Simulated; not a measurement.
# BaP2Zn2Se, Hartree-Fock: a self-consistent calculation at fixed positions

Program: an electronic-structure code (development build), plane waves with its own PAW datasets. The cell is a crystal's, with a point defect. It was generated, and needn't be a real material.

## Input

Lengths are in Å, energies in eV and positions fractional. Keys for the starting density, mixing and convergence are left out.

```yaml
crystal:
  lattice:
    - [0.014742, 4.358279, 0.028151]
    - [4.382122, 0.014742, 0.023185]
    - [2.160276, 2.140184, -7.073089]
  atoms:
    - { symbol: Ba, position: [0.975003, 0.980213, 0.999265] }
    - { symbol: P, position: [0.3326, 0.385816, 0.282314] }
    - { symbol: P, position: [0.655544, 0.639743, 0.752966] }
    - { symbol: Zn, position: [0.779528, 0.275371, 0.487892] }
    - { symbol: Zn, position: [0.292582, 0.739909, 0.519687] }
    - { symbol: Se, position: [0.592632, 0.440503, 0.995455] }
kpoints:
  mp_grid: { grid: [3, 3, 2], shift: [0, 0, 0] }
magnetization:
  spin_polarized: false
scf:
  occupations: { method: gaussian, width: 0.1834 }
hamiltonian:
  pseudopotentials: { kind: paw }
  xc: hf
total_charge: 1
basis:
  ecutwfc: 420
```

## Result

The hybrid ran on the mesh above. Its free energy and density were then corrected to a 4×4×3 mesh, by adding the change that a PBE run showed between the two meshes.

- Free energy: -19362.6687 eV per cell, -3227.1114 eV per atom (its zero depends on the PAW datasets)
- Valence electrons: 59
- k-points at the start of the run: 10
- Spin: not polarised

Electrons near each atom are the smooth valence density's integral over a sphere (radii in Å: Ba 1.40, P 1.39, Zn 1.40, Se 1.40). The spheres may overlap, only waves up to 11 Å⁻¹ are summed, and the values aren't ionic charges.

| Atom | Electrons |
|---|---|
| Ba 1 | 7.38 |
| P 2 | 4.65 |
| P 3 | 5.63 |
| Zn 4 | 10.85 |
| Zn 5 | 10.83 |
| Se 6 | 16.22 |

Long-wave Fourier components of the smooth valence density, as its integral over the cell times exp(-iG·r), in electrons:

| h k l | d, Å | Re | Im |
|---|---|---|---|
| 0 0 1 | 7.098 | -0.17 | 1.09 |
| 0 1 0 | 4.199 | -13.0 | -3.63 |
| 1 0 0 | 4.181 | -9.30 | 8.00 |
| 0 1 1 | 4.175 | -10.1 | -3.61 |
| 1 0 1 | 4.151 | -7.83 | 7.43 |
| 0 0 2 | 3.549 | 29.5 | 0.90 |
| 0 1 -1 | 3.232 | 0.15 | -3.43 |
| 1 0 -1 | 3.227 | -2.76 | 8.09 |
| 0 1 2 | 3.198 | -1.81 | -5.53 |
| 1 0 2 | 3.185 | -7.25 | 6.92 |
| 1 1 1 | 3.100 | 1.58 | 3.50 |
| 1 -1 0 | 3.080 | -3.22 | -5.60 |
| 1 1 0 | 2.859 | 28.4 | -5.85 |
| 1 -1 -1 | 2.827 | 24.0 | -11.6 |

This state isn't known to be the ground state.
